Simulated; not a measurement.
# NiGa5Ca, PBE: a self-consistent calculation at fixed positions

Program: an electronic-structure code (development build), plane waves with its own PAW datasets. The system is an isolated atom, molecule or cluster in a periodic box.

## Input

Lengths are in Å, energies in eV and positions fractional. Keys for the starting density, mixing and convergence are left out.

```yaml
crystal:
  lattice:
    - [11.902453, 0.0, 0.0]
    - [0.0, 12.377739, 0.0]
    - [0.0, 0.0, 11.920803]
  atoms:
    - { symbol: Ni, position: [0.489246122, 0.466038592, 0.528712589], spin: 2 }
    - { symbol: Ga, position: [0.462921937, 0.432594387, 0.337455699] }
    - { symbol: Ca, position: [0.551301968, 0.675001802, 0.612485057] }
    - { symbol: Ga, position: [0.662024062, 0.434254134, 0.637051724] }
    - { symbol: Ga, position: [0.337975938, 0.517841327, 0.662544301] }
    - { symbol: Ga, position: [0.458082011, 0.324998198, 0.662052546] }
    - { symbol: Ga, position: [0.341316746, 0.588906245, 0.461033313] }
kpoints:
  mp_grid: { grid: [1, 1, 1], shift: [0.0, 0.0, 0.0] }
magnetization:
  spin_polarized: true
scf:
  occupations: { method: fermi_dirac }
hamiltonian:
  pseudopotentials: { kind: paw }
  xc: pbe
basis:
  ecutwfc: 420
```

## Result

- Free energy: -26565.8812 eV per cell, -3795.1259 eV per atom (its zero depends on the PAW datasets)
- Energy extrapolated to zero smearing: -26565.7618 eV per cell
- Valence electrons: 93
- k-points at the start of the run: 1
- Spin: collinear
- Total spin moment of the cell: about 0.2 μB

Electrons near each atom are the smooth valence density's integral over a sphere (radii in Å: Ni 1.38, Ga 1.40, Ca 1.40). The spheres may overlap, only waves up to 11 Å⁻¹ are summed, and the values aren't ionic charges. The spin moments are the program's own, from other spheres that don't overlap.

| Atom | Electrons | Spin moment, μB |
|---|---|---|
| Ni 1 | 17.74 | 0.02 |
| Ga 2 | 11.69 | 0.01 |
| Ca 3 | 8.32 | 0.01 |
| Ga 4 | 11.70 | 0.02 |
| Ga 5 | 11.81 | 0.01 |
| Ga 6 | 11.74 | 0.01 |
| Ga 7 | 11.81 | 0.00 |

Long-wave Fourier components of the smooth valence density, as its integral over the cell times exp(-iG·r), in electrons:

| h k l | d, Å | Re | Im |
|---|---|---|---|
| 0 1 0 | 12.378 | -73.9 | -8.97 |
| 0 0 1 | 11.921 | -64.8 | 26.5 |
| 1 0 0 | 11.902 | -71.0 | -15.2 |
| 0 1 1 | 8.586 | 57.2 | -15.2 |
| 0 1 -1 | 8.586 | 47.7 | 19.6 |
| 1 1 0 | 8.579 | 59.4 | 23.5 |
| 1 -1 0 | 8.579 | 50.8 | 3.38 |
| 1 0 1 | 8.423 | 47.2 | -6.27 |
| 1 0 -1 | 8.423 | 52.5 | 28.1 |
| 1 1 1 | 6.963 | -45.1 | -4.56 |
| 1 1 -1 | 6.963 | -43.4 | -22.6 |
| 1 -1 1 | 6.963 | -30.4 | 3.57 |
| 1 -1 -1 | 6.963 | -40.3 | -15.0 |
| 0 2 0 | 6.189 | 36.0 | 13.8 |

This state isn't known to be the ground state.
